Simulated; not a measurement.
# SmO, PBE +U with spin-orbit coupling: a self-consistent calculation at fixed positions

Program: an electronic-structure code (development build), plane waves with its own PAW datasets. The cell is a known structure type with other elements put in, at an estimated volume. It was generated, and needn't be a real material.

## Input

Lengths are in Å, energies in eV and positions fractional. Keys for the starting density, mixing and convergence are left out.

```yaml
crystal:
  lattice:
    - [0.0, 2.59215131, 2.59215131]
    - [2.59215131, 0.0, 2.59215131]
    - [2.59215131, 2.59215131, 0.0]
  atoms:
    - { symbol: Sm, position: [0.012285697, 0.015933825, 0.98666814] }
    - { symbol: O, position: [0.491812471, 0.525411665, 0.487891394] }
kpoints:
  mp_grid: { grid: [6, 6, 6], shift: [0.0, 0.0, 0.0] }
magnetization:
  noncollinear: true
  spin_orbit: true
scf:
  occupations: { method: fermi_dirac, width: 0.0172 }
hamiltonian:
  pseudopotentials: { kind: paw_fr }
  xc: pbe
  hubbard:
    projectors: all-electron-ortho-atomic
    sites: [{ species: Sm, l: f, u_eff: 6.28 }]
basis:
  ecutwfc: 420
```

## Result

- Free energy: -8818.5987 eV per cell, -4409.2994 eV per atom (its zero depends on the PAW datasets)
- Energy extrapolated to zero smearing: -8818.5983 eV per cell
- Valence electrons: 22
- k-points at the start of the run: 112
- Spin: spinor wavefunctions, with every site's spin moment under 0.01 μB

Electrons near each atom are the smooth valence density's integral over a sphere (radii in Å: Sm 1.40, O 0.95). The spheres may overlap, only waves up to 11 Å⁻¹ are summed, and the values aren't ionic charges.

| Atom | Electrons |
|---|---|
| Sm 1 | 13.84 |
| O 2 | 5.60 |

Eigenvalues of the Hubbard occupation matrices (spin and orbital together):

- Sm 1 4f: 0.00 0.00 0.00 0.00 0.00 0.00 0.01 0.01 0.97 0.97 0.97 0.97 0.98 0.98

Long-wave Fourier components of the smooth valence density, as its integral over the cell times exp(-iG·r), in electrons:

| h k l | d, Å | Re | Im |
|---|---|---|---|
| 0 0 1 | 2.993 | 4.28 | 0.39 |
| 0 1 0 | 2.993 | 4.31 | -0.16 |
| 1 0 0 | 2.993 | 4.28 | -0.91 |
| 1 1 1 | 2.993 | 4.26 | -0.68 |
| 0 1 1 | 2.592 | 11.7 | -0.47 |
| 1 0 1 | 2.592 | 11.7 | 0.57 |
| 1 1 0 | 2.592 | 11.6 | -1.78 |
| 0 1 -1 | 1.833 | 6.87 | -1.42 |
| 1 0 -1 | 1.833 | 6.96 | -0.77 |
| 1 1 2 | 1.833 | 7.02 | 0.07 |
| 1 2 1 | 1.833 | 6.89 | -1.35 |
| 1 -1 0 | 1.833 | 6.96 | 0.65 |
| 2 1 1 | 1.833 | 6.95 | -0.70 |
| 0 1 2 | 1.563 | 1.15 | 0.22 |

A later search on this cell and these settings reached a state 2129 meV per atom lower, so the state above isn't the ground state. An open f shell has many self-consistent states, and a run often ends in a higher one.
